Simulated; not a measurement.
# Na2O2C2N2, a composed functional: a self-consistent calculation at fixed positions

Program: an electronic-structure code (development build), plane waves with its own PAW datasets. The cell is strained, with displaced atoms. It was generated, and needn't be a real material.

## Input

Lengths are in Å, energies in eV and positions fractional. Keys for the starting density, mixing and convergence are left out.

```yaml
crystal:
  lattice:
    - [2.472388, -5.188006, -2.995199]
    - [-0.107184, 1.954946, -2.973632]
    - [5.455367, -0.179669, 0.080112]
  atoms:
    - { symbol: Na, position: [0.010608, 0.504206, 0.502032] }
    - { symbol: Na, position: [0.502475, 0.990504, 0.497226] }
    - { symbol: O, position: [0.077211, 0.997888, 0.745513] }
    - { symbol: O, position: [0.587056, 0.511192, 0.760919] }
    - { symbol: C, position: [0.003617, 0.01791, 0.987358] }
    - { symbol: C, position: [0.493894, 0.500048, 0.992744] }
    - { symbol: "N", position: [0.429397, 0.512097, 0.217709] }
    - { symbol: "N", position: [0.934518, 0.00209, 0.21286] }
kpoints:
  mp_grid: { grid: [3, 5, 4], shift: [0.5, 0.5, 0.5] }
magnetization:
  spin_polarized: false
scf:
  occupations: { method: methfessel_paxton, width: 0.0463 }
  lower_state_search: "off"
hamiltonian:
  pseudopotentials: { kind: paw }
  xc: { exchange: r2scan, correlation: pbesol }
basis:
  ecutwfc: 500
```

## Result

- Free energy: -5400.0476 eV per cell, -675.0060 eV per atom (its zero depends on the PAW datasets)
- Energy extrapolated to zero smearing: -5400.0476 eV per cell
- Valence electrons: 48
- k-points at the start of the run: 30
- Spin: not polarised

Electrons near each atom are the smooth valence density's integral over a sphere (radii in Å: Na 1.40, O 0.95, C 1.06, N 1.02). The spheres may overlap, only waves up to 11 Å⁻¹ are summed, and the values aren't ionic charges.

| Atom | Electrons |
|---|---|
| Na 1 | 8.30 |
| Na 2 | 8.26 |
| O 3 | 6.07 |
| O 4 | 6.14 |
| C 5 | 5.79 |
| C 6 | 6.05 |
| N 7 | 5.54 |
| N 8 | 5.51 |

Long-wave Fourier components of the smooth valence density, as its integral over the cell times exp(-iG·r), in electrons:

| h k l | d, Å | Re | Im |
|---|---|---|---|
| 1 0 0 | 5.931 | 0.23 | -0.45 |
| 0 0 1 | 4.998 | -7.43 | 2.29 |
| 1 0 1 | 4.904 | -0.75 | 1.02 |
| 0 1 0 | 3.550 | -0.02 | 1.00 |
| 1 0 -1 | 3.239 | 0.11 | 0.05 |
| 2 0 1 | 3.163 | 5.37 | 2.48 |
| 1 -1 0 | 3.108 | 5.42 | 0.07 |
| 1 1 0 | 2.988 | 5.05 | -1.87 |
| 1 -1 1 | 2.982 | 26.2 | 2.18 |
| 2 0 0 | 2.966 | 26.5 | -3.40 |
| 0 1 -1 | 2.947 | -0.18 | -0.63 |
| 0 1 1 | 2.844 | -0.48 | -0.79 |
| 1 1 1 | 2.780 | 24.9 | 1.47 |
| 1 0 2 | 2.724 | -0.52 | -1.68 |

This state isn't known to be the ground state.
